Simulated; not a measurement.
# Se8Mo6YbS, r2SCAN: a self-consistent calculation at fixed positions

Program: an electronic-structure code (development build), plane waves with its own PAW datasets. The cell is a crystal's, with a point defect. It was generated, and needn't be a real material.

## Input

Lengths are in Å, energies in eV and positions fractional. Keys for the starting density, mixing and convergence are left out.

```yaml
crystal:
  lattice:
    - [7.207643, 0.090161, -0.089784]
    - [0.168898, 7.112216, 0.028045]
    - [-0.010057, 0.106861, 7.075757]
  atoms:
    - { symbol: Se, position: [0.24977, 0.237708, 0.240666] }
    - { symbol: Se, position: [0.76229, 0.761363, 0.763255] }
    - { symbol: Se, position: [0.383762, 0.121735, 0.740116] }
    - { symbol: Se, position: [0.745234, 0.379158, 0.139567] }
    - { symbol: Se, position: [0.122009, 0.749799, 0.377468] }
    - { symbol: Se, position: [0.612861, 0.867758, 0.249399] }
    - { symbol: Se, position: [0.25596, 0.605726, 0.864547] }
    - { symbol: Se, position: [0.878508, 0.247812, 0.629999] }
    - { symbol: Mo, position: [0.224561, 0.430144, 0.562578] }
    - { symbol: Mo, position: [0.560282, 0.226511, 0.411812] }
    - { symbol: Mo, position: [0.414785, 0.564895, 0.22894] }
    - { symbol: Mo, position: [0.786018, 0.580834, 0.43673] }
    - { symbol: Mo, position: [0.43797, 0.771298, 0.587016] }
    - { symbol: Mo, position: [0.582546, 0.44215, 0.776742] }
    - { symbol: Yb, position: [0.004884, 0.000181, 0.005277] }
    - { symbol: S, position: [0.915639, 0.953684, 0.53533] }
kpoints:
  mp_grid: { grid: [3, 3, 3], shift: [0.5, 0.0, 0.5] }
magnetization:
  spin_polarized: false
scf:
  occupations: { method: fermi_dirac }
  lower_state_search: standard
hamiltonian:
  pseudopotentials: { kind: paw }
  xc: r2scan
basis:
  ecutwfc: 500
```

## Result

- Free energy: -88347.6698 eV per cell, -5521.7294 eV per atom (its zero depends on the PAW datasets)
- Energy extrapolated to zero smearing: -88347.5278 eV per cell
- Valence electrons: 242
- k-points at the start of the run: 14
- Spin: not polarised

Electrons near each atom are the smooth valence density's integral over a sphere (radii in Å: Se 1.40, Mo 1.40, Yb 1.40, S 1.32). The spheres may overlap, only waves up to 11 Å⁻¹ are summed, and the values aren't ionic charges.

| Atom | Electrons |
|---|---|
| Se 1 | 15.17 |
| Se 2 | 15.20 |
| Se 3 | 15.08 |
| Se 4 | 15.15 |
| Se 5 | 15.25 |
| Se 6 | 15.11 |
| Se 7 | 15.18 |
| Se 8 | 15.26 |
| Mo 9 | 12.51 |
| Mo 10 | 12.48 |
| Mo 11 | 12.47 |
| Mo 12 | 12.49 |
| Mo 13 | 12.47 |
| Mo 14 | 12.44 |
| Yb 15 | 21.87 |
| S 16 | 5.47 |

Long-wave Fourier components of the smooth valence density, as its integral over the cell times exp(-iG·r), in electrons:

| h k l | d, Å | Re | Im |
|---|---|---|---|
| 1 0 0 | 7.203 | -14.3 | 1.08 |
| 0 1 0 | 7.108 | -14.2 | 2.33 |
| 0 0 1 | 7.075 | -23.7 | 0.36 |
| 1 1 0 | 5.154 | 20.1 | 3.96 |
| 1 0 -1 | 5.084 | 14.4 | -2.75 |
| 0 1 1 | 5.064 | 13.2 | -1.82 |
| 1 0 1 | 5.011 | 12.9 | 0.11 |
| 1 -1 0 | 4.970 | 23.1 | 0.83 |
| 0 1 -1 | 4.966 | 16.1 | -2.16 |
| 1 1 1 | 4.174 | 24.2 | -3.70 |
| 1 1 -1 | 4.158 | 24.0 | -3.97 |
| 1 -1 -1 | 4.112 | 28.8 | -0.82 |
| 1 -1 1 | 4.022 | 19.2 | 0.76 |
| 2 0 0 | 3.602 | -19.0 | 5.22 |

This state isn't known to be the ground state.
